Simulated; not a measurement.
# B2Mo, r2SCAN: a self-consistent calculation at fixed positions

Program: an electronic-structure code (development build), plane waves with its own PAW datasets. The cell is strained, with displaced atoms. It was generated, and needn't be a real material.

## Input

Lengths are in Å, energies in eV and positions fractional. Keys for the starting density, mixing and convergence are left out.

```yaml
crystal:
  lattice:
    - [3.031958, 0.01408, -0.053097]
    - [-1.503785, 2.685668, -0.049864]
    - [-0.056064, -0.093164, 3.217546]
  atoms:
    - { symbol: B, position: [0.316205, 0.633254, 0.467046] }
    - { symbol: B, position: [0.731056, 0.36163, 0.510615] }
    - { symbol: Mo, position: [0.045529, 0.994884, 0.026521] }
kpoints:
  mp_grid: { grid: [7, 7, 6], shift: [0.0, 0.0, 0.0] }
magnetization:
  spin_polarized: false
scf:
  occupations: { method: fermi_dirac }
  lower_state_search: "off"
hamiltonian:
  pseudopotentials: { kind: paw }
  xc: r2scan
basis:
  ecutwfc: 500
```

## Result

- Free energy: -5280.9127 eV per cell, -1760.3042 eV per atom (its zero depends on the PAW datasets)
- Energy extrapolated to zero smearing: -5280.8931 eV per cell
- Valence electrons: 20
- k-points at the start of the run: 148
- Spin: not polarised

Electrons near each atom are the smooth valence density's integral over a sphere (radii in Å: B 1.15, Mo 1.40). The spheres may overlap, only waves up to 11 Å⁻¹ are summed, and the values aren't ionic charges.

| Atom | Electrons |
|---|---|
| B 1 | 3.59 |
| B 2 | 3.53 |
| Mo 3 | 13.11 |

Long-wave Fourier components of the smooth valence density, as the integral over the cell of the density times exp(-iG·r), in electrons:

| h k l | d, Å | Re | Im |
|---|---|---|---|
| 0 0 1 | 3.212 | 5.11 | -1.64 |
| 0 1 0 | 2.689 | 5.21 | 0.20 |
| 1 0 0 | 2.649 | 5.85 | -1.83 |
| 1 -1 0 | 2.632 | 5.02 | -1.88 |
| 0 1 -1 | 2.123 | 5.53 | 0.92 |
| 1 0 -1 | 2.105 | 5.16 | -0.65 |
| 1 -1 -1 | 2.038 | 4.92 | -0.79 |
| 1 -1 1 | 2.034 | 4.71 | -2.14 |
| 0 1 1 | 2.006 | 5.15 | -0.51 |
| 1 0 1 | 1.988 | 3.84 | -1.85 |
| 0 0 2 | 1.606 | 2.77 | -0.77 |
| 1 1 0 | 1.548 | 2.38 | -0.59 |
| 1 -2 0 | 1.538 | 2.37 | -0.83 |
| 2 -1 0 | 1.515 | 1.84 | -1.24 |

This state isn't known to be the ground state.
